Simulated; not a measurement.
# Ce2Rb2Te4, a composed functional: a self-consistent calculation at fixed positions

Program: an electronic-structure code (development build), plane waves with its own PAW datasets. The cell is strained, with displaced atoms. It was generated, and needn't be a real material.

## Input

Lengths are in Å, energies in eV and positions fractional. Keys for the starting density, mixing and convergence are left out.

```yaml
crystal:
  lattice:
    - [6.621068, 3.801542, -0.040472]
    - [-2.462526, 4.244086, 0.021262]
    - [2.150984, 1.279399, 8.551687]
  atoms:
    - { symbol: Ce, position: [0.031727, 0.020168, 0.000242] }
    - { symbol: Ce, position: [0.53228, 0.50771, 0.912597] }
    - { symbol: Rb, position: [0.98956, 0.479511, 0.548809] }
    - { symbol: Rb, position: [0.555759, 0.000564, 0.470835] }
    - { symbol: Te, position: [0.219051, 0.495183, 0.791277] }
    - { symbol: Te, position: [0.776754, 0.965609, 0.817008] }
    - { symbol: Te, position: [0.310152, 0.982586, 0.211774] }
    - { symbol: Te, position: [0.786778, 0.508304, 0.179346] }
kpoints:
  mp_grid: { grid: [3, 4, 2], shift: [0.0, 0.0, 0.0] }
magnetization:
  spin_polarized: false
scf:
  occupations: { method: fermi_dirac }
  lower_state_search: "off"
hamiltonian:
  pseudopotentials: { kind: paw }
  xc: { exchange: { b88: 0.29, rpw86: 0.71 }, correlation: pbe }
basis:
  ecutwfc: 420
```

## Result

- Free energy: -47941.4465 eV per cell, -5992.6808 eV per atom (its zero depends on the PAW datasets)
- Energy extrapolated to zero smearing: -47941.1191 eV per cell
- Valence electrons: 106
- k-points at the start of the run: 14
- Spin: not polarised

Electrons near each atom are the smooth valence density's integral over a sphere (radii in Å: Ce 1.40, Rb 1.40, Te 1.40). The spheres may overlap, only waves up to 11 Å⁻¹ are summed, and the values aren't ionic charges.

| Atom | Electrons |
|---|---|
| Ce 1 | 9.31 |
| Ce 2 | 9.33 |
| Rb 3 | 7.48 |
| Rb 4 | 7.46 |
| Te 5 | 14.31 |
| Te 6 | 14.34 |
| Te 7 | 14.11 |
| Te 8 | 14.16 |

Long-wave Fourier components of the smooth valence density, as its integral over the cell times exp(-iG·r), in electrons:

| h k l | d, Å | Re | Im |
|---|---|---|---|
| 0 0 1 | 8.565 | 23.8 | 6.23 |
| 1 0 0 | 7.339 | 3.66 | 3.76 |
| 1 0 1 | 6.534 | 2.62 | 7.38 |
| 1 0 -1 | 4.940 | 2.91 | -3.55 |
| 0 1 0 | 4.907 | -0.36 | 3.01 |
| 0 0 2 | 4.282 | -16.6 | 5.13 |
| 0 1 1 | 4.274 | 0.03 | -6.50 |
| 1 0 2 | 4.243 | 1.38 | -2.63 |
| 0 1 -1 | 4.241 | 0.28 | 9.79 |
| 1 -1 0 | 4.092 | -2.60 | 1.36 |
| 1 1 0 | 4.066 | -7.51 | -2.38 |
| 1 1 1 | 3.925 | -21.9 | 1.31 |
| 1 -1 1 | 3.922 | -18.8 | 8.42 |
| 2 0 1 | 3.770 | 1.46 | 3.68 |

This state isn't known to be the ground state.
